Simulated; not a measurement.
# MnSb2S6, a composed functional: a self-consistent calculation at fixed positions

Program: an electronic-structure code (development build), plane waves with its own PAW datasets. The cell is a known structure type with other elements put in, at an estimated volume. It was generated, and needn't be a real material.

## Input

Lengths are in Å, energies in eV and positions fractional. Keys for the starting density, mixing and convergence are left out.

```yaml
crystal:
  lattice:
    - [6.183719, 0.0, 0.0]
    - [-3.091853, 5.355254, 0.0]
    - [0.0, 0.0, 5.537934]
  atoms:
    - { symbol: Mn, position: [0.0, 0.0, 0.0] }
    - { symbol: Sb, position: [0.33333, 0.66667, 0.5] }
    - { symbol: Sb, position: [0.66667, 0.33333, 0.5] }
    - { symbol: S, position: [0.3565, 0.0, 0.2677] }
    - { symbol: S, position: [0.0, 0.3565, 0.2677] }
    - { symbol: S, position: [0.6435, 0.6435, 0.2677] }
    - { symbol: S, position: [0.0, 0.6435, 0.7323] }
    - { symbol: S, position: [0.6435, 0.0, 0.7323] }
    - { symbol: S, position: [0.3565, 0.3565, 0.7323] }
kpoints:
  mp_grid: { grid: [4, 4, 3], shift: [0.0, 0.0, 0.0] }
magnetization:
  spin_polarized: false
scf:
  occupations: { method: fermi_dirac }
  lower_state_search: "off"
hamiltonian:
  pseudopotentials: { kind: paw }
  xc: { exchange: { b88: 0.82, rpbe: 0.18 }, correlation: pbe }
basis:
  ecutwfc: 420
```

## Result

- Free energy: -22340.3144 eV per cell, -2482.2572 eV per atom (its zero depends on the PAW datasets)
- Energy extrapolated to zero smearing: -22340.1958 eV per cell
- Valence electrons: 81
- k-points at the start of the run: 9
- Spin: not polarised

Electrons near each atom are the smooth valence density's integral over a sphere (radii in Å: Mn 1.40, Sb 1.40, S 1.32). The spheres may overlap, only waves up to 11 Å⁻¹ are summed, and the values aren't ionic charges.

| Atom | Electrons |
|---|---|
| Mn 1 | 13.91 |
| Sb 2 | 13.57 |
| Sb 3 | 13.57 |
| S 4 | 5.47 |
| S 5 | 5.47 |
| S 6 | 5.47 |
| S 7 | 5.47 |
| S 8 | 5.47 |
| S 9 | 5.47 |

Long-wave Fourier components of the smooth valence density, as its integral over the cell times exp(-iG·r), in electrons:

| h k l | d, Å | Re | Im |
|---|---|---|---|
| 0 0 1 | 5.538 | -14.6 | 0.00 |
| 0 1 0 | 5.355 | -1.32 | 0.00 |
| 1 0 0 | 5.355 | -1.32 | 0.00 |
| 1 -1 0 | 5.355 | -1.32 | 0.00 |
| 0 1 1 | 3.850 | 22.2 | 0.00 |
| 0 1 -1 | 3.850 | 22.2 | 0.00 |
| 1 0 1 | 3.850 | 22.2 | 0.00 |
| 1 0 -1 | 3.850 | 22.2 | 0.00 |
| 1 -1 1 | 3.850 | 22.2 | 0.00 |
| 1 -1 -1 | 3.850 | 22.2 | 0.00 |
| 1 -2 0 | 3.092 | 20.3 | 0.00 |
| 2 -1 0 | 3.092 | 20.3 | 0.00 |
| 1 1 0 | 3.092 | 20.3 | 0.00 |
| 0 0 2 | 2.769 | 13.4 | 0.00 |

This state isn't known to be the ground state.
